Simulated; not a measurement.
# Ta2O7SrLi2, PBE: a self-consistent calculation at fixed positions

Program: an electronic-structure code (development build), plane waves with its own PAW datasets. The cell is disordered. It was generated, and needn't be a real material.

## Input

Lengths are in Å, energies in eV and positions fractional. Keys for the starting density, mixing and convergence are left out.

```yaml
crystal:
  lattice:
    - [5.775981, -0.468219, 0.791743]
    - [-0.660333, 6.042827, -0.228294]
    - [0.079882, -1.112178, 4.675089]
  atoms:
    - { symbol: Ta, position: [0.398973, 0.055233, 0.897731] }
    - { symbol: Ta, position: [0.969917, 0.708144, 0.03501] }
    - { symbol: O, position: [0.153825, 0.379769, 0.067908] }
    - { symbol: O, position: [0.869614, 0.36413, 0.247862] }
    - { symbol: O, position: [0.596236, 0.752104, 0.930294] }
    - { symbol: O, position: [0.262116, 0.484526, 0.753411] }
    - { symbol: O, position: [0.114578, 0.487762, 0.444712] }
    - { symbol: O, position: [0.3698, 0.619201, 0.139847] }
    - { symbol: Sr, position: [0.950047, 0.123045, 0.631546] }
    - { symbol: O, position: [0.344295, 0.886309, 0.386623] }
    - { symbol: Li, position: [0.500313, 0.283588, 0.454462] }
    - { symbol: Li, position: [0.593677, 0.706762, 0.474513] }
kpoints:
  mp_grid: { grid: [3, 3, 4], shift: [0.0, 0.0, 0.5] }
magnetization:
  spin_polarized: false
scf:
  occupations: { method: fermi_dirac }
  lower_state_search: "off"
hamiltonian:
  pseudopotentials: { kind: paw }
  xc: pbe
basis:
  ecutwfc: 420
```

## Result

- Free energy: -27767.1751 eV per cell, -2313.9313 eV per atom (its zero depends on the PAW datasets)
- Energy extrapolated to zero smearing: -27767.0110 eV per cell
- Valence electrons: 84
- k-points at the start of the run: 18
- Spin: not polarised

Electrons near each atom are the smooth valence density's integral over a sphere (radii in Å: Ta 1.40, O 0.95, Sr 1.40, Li 1.40). The spheres may overlap, only waves up to 11 Å⁻¹ are summed, and the values aren't ionic charges.

| Atom | Electrons |
|---|---|
| Ta 1 | 10.84 |
| Ta 2 | 10.72 |
| O 3 | 5.52 |
| O 4 | 5.48 |
| O 5 | 5.48 |
| O 6 | 5.51 |
| O 7 | 5.43 |
| O 8 | 5.44 |
| Sr 9 | 8.14 |
| O 10 | 5.46 |
| Li 11 | 2.84 |
| Li 12 | 2.99 |

Long-wave Fourier components of the smooth valence density, as its integral over the cell times exp(-iG·r), in electrons:

| h k l | d, Å | Re | Im |
|---|---|---|---|
| 0 1 0 | 5.790 | -6.76 | 5.14 |
| 1 0 0 | 5.697 | 3.88 | -15.5 |
| 0 0 1 | 4.596 | 11.5 | -1.51 |
| 1 -1 0 | 4.417 | -9.74 | 10.6 |
| 0 1 -1 | 4.123 | -5.81 | -0.58 |
| 1 0 1 | 3.811 | -0.74 | -6.22 |
| 1 1 0 | 3.779 | -11.7 | -2.36 |
| 1 -1 1 | 3.754 | -0.24 | 2.70 |
| 1 0 -1 | 3.381 | -3.28 | 2.23 |
| 0 1 1 | 3.235 | 1.78 | 17.0 |
| 1 1 -1 | 3.038 | -6.26 | 6.70 |
| 0 2 0 | 2.895 | 1.11 | -1.50 |
| 2 0 0 | 2.849 | 7.58 | 9.65 |
| 1 -1 -1 | 2.814 | 4.14 | -12.8 |

This state isn't known to be the ground state.
